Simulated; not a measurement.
# O8In4Fe2, a composed functional: a self-consistent calculation at fixed positions

Program: an electronic-structure code (development build), plane waves with its own PAW datasets. The cell is a known structure type with other elements put in, at an estimated volume. It was generated, and needn't be a real material.

## Input

Lengths are in Å, energies in eV and positions fractional. Keys for the starting density, mixing and convergence are left out.

```yaml
crystal:
  lattice:
    - [5.52660079, 3.30119758, 0.0]
    - [5.52660079, -3.30119758, 0.0]
    - [1.66232537, 0.0, -5.02641261]
  atoms:
    - { symbol: O, position: [0.49453, 0.79275, 0.0195] }
    - { symbol: O, position: [0.20725, 0.50547, 0.4805] }
    - { symbol: O, position: [0.50547, 0.20725, 0.9805] }
    - { symbol: O, position: [0.79275, 0.49453, 0.5195] }
    - { symbol: In, position: [0.92276, 0.70736, 0.3717] }
    - { symbol: In, position: [0.29264, 0.07724, 0.1283] }
    - { symbol: In, position: [0.07724, 0.29264, 0.6283] }
    - { symbol: In, position: [0.70736, 0.92276, 0.8717] }
    - { symbol: Fe, position: [0.34699, 0.65301, 0.75] }
    - { symbol: Fe, position: [0.65301, 0.34699, 0.25] }
    - { symbol: O, position: [0.95441, 0.77231, 0.0287] }
    - { symbol: O, position: [0.22769, 0.04559, 0.4713] }
    - { symbol: O, position: [0.04559, 0.22769, 0.9713] }
    - { symbol: O, position: [0.77231, 0.95441, 0.5287] }
kpoints:
  mp_grid: { grid: [3, 3, 4], shift: [0.0, 0.0, 0.0] }
magnetization:
  spin_polarized: false
scf:
  occupations: { method: fermi_dirac, width: 0.0131 }
  lower_state_search: "off"
hamiltonian:
  pseudopotentials: { kind: paw }
  xc: { exchange: r2scan, correlation: pbesol }
basis:
  ecutwfc: 500
```

## Result

- Free energy: -35994.8586 eV per cell, -2571.0613 eV per atom (its zero depends on the PAW datasets)
- Energy extrapolated to zero smearing: -35994.8586 eV per cell
- Valence electrons: 132
- k-points at the start of the run: 14
- Spin: not polarised

Electrons near each atom are the smooth valence density's integral over a sphere (radii in Å: O 0.95, In 1.40, Fe 1.40). The spheres may overlap, only waves up to 11 Å⁻¹ are summed, and the values aren't ionic charges.

| Atom | Electrons |
|---|---|
| O 1 | 5.94 |
| O 2 | 5.94 |
| O 3 | 5.94 |
| O 4 | 5.94 |
| In 5 | 13.97 |
| In 6 | 13.97 |
| In 7 | 13.97 |
| In 8 | 13.97 |
| Fe 9 | 14.64 |
| Fe 10 | 14.64 |
| O 11 | 6.10 |
| O 12 | 6.10 |
| O 13 | 6.10 |
| O 14 | 6.10 |

Long-wave Fourier components of the smooth valence density, as its integral over the cell times exp(-iG·r), in electrons:

| h k l | d, Å | Re | Im |
|---|---|---|---|
| 0 1 0 | 5.588 | 1.20 | 0.00 |
| 1 0 0 | 5.588 | 1.20 | 0.00 |
| 1 1 0 | 5.247 | -9.08 | 0.00 |
| 0 1 1 | 4.093 | 7.56 | 0.00 |
| 1 0 1 | 4.093 | -7.56 | 0.00 |
| 0 1 -1 | 3.461 | 29.1 | 0.00 |
| 1 0 -1 | 3.461 | -29.1 | 0.00 |
| 1 -1 0 | 3.301 | 1.02 | 0.00 |
| 1 2 0 | 3.091 | -39.0 | 0.00 |
| 2 1 0 | 3.091 | -39.0 | 0.00 |
| 1 2 1 | 3.035 | -38.3 | 0.00 |
| 2 1 1 | 3.035 | 38.3 | 0.00 |
| 0 2 0 | 2.794 | -11.5 | 0.00 |
| 2 0 0 | 2.794 | -11.5 | 0.00 |

This state isn't known to be the ground state.
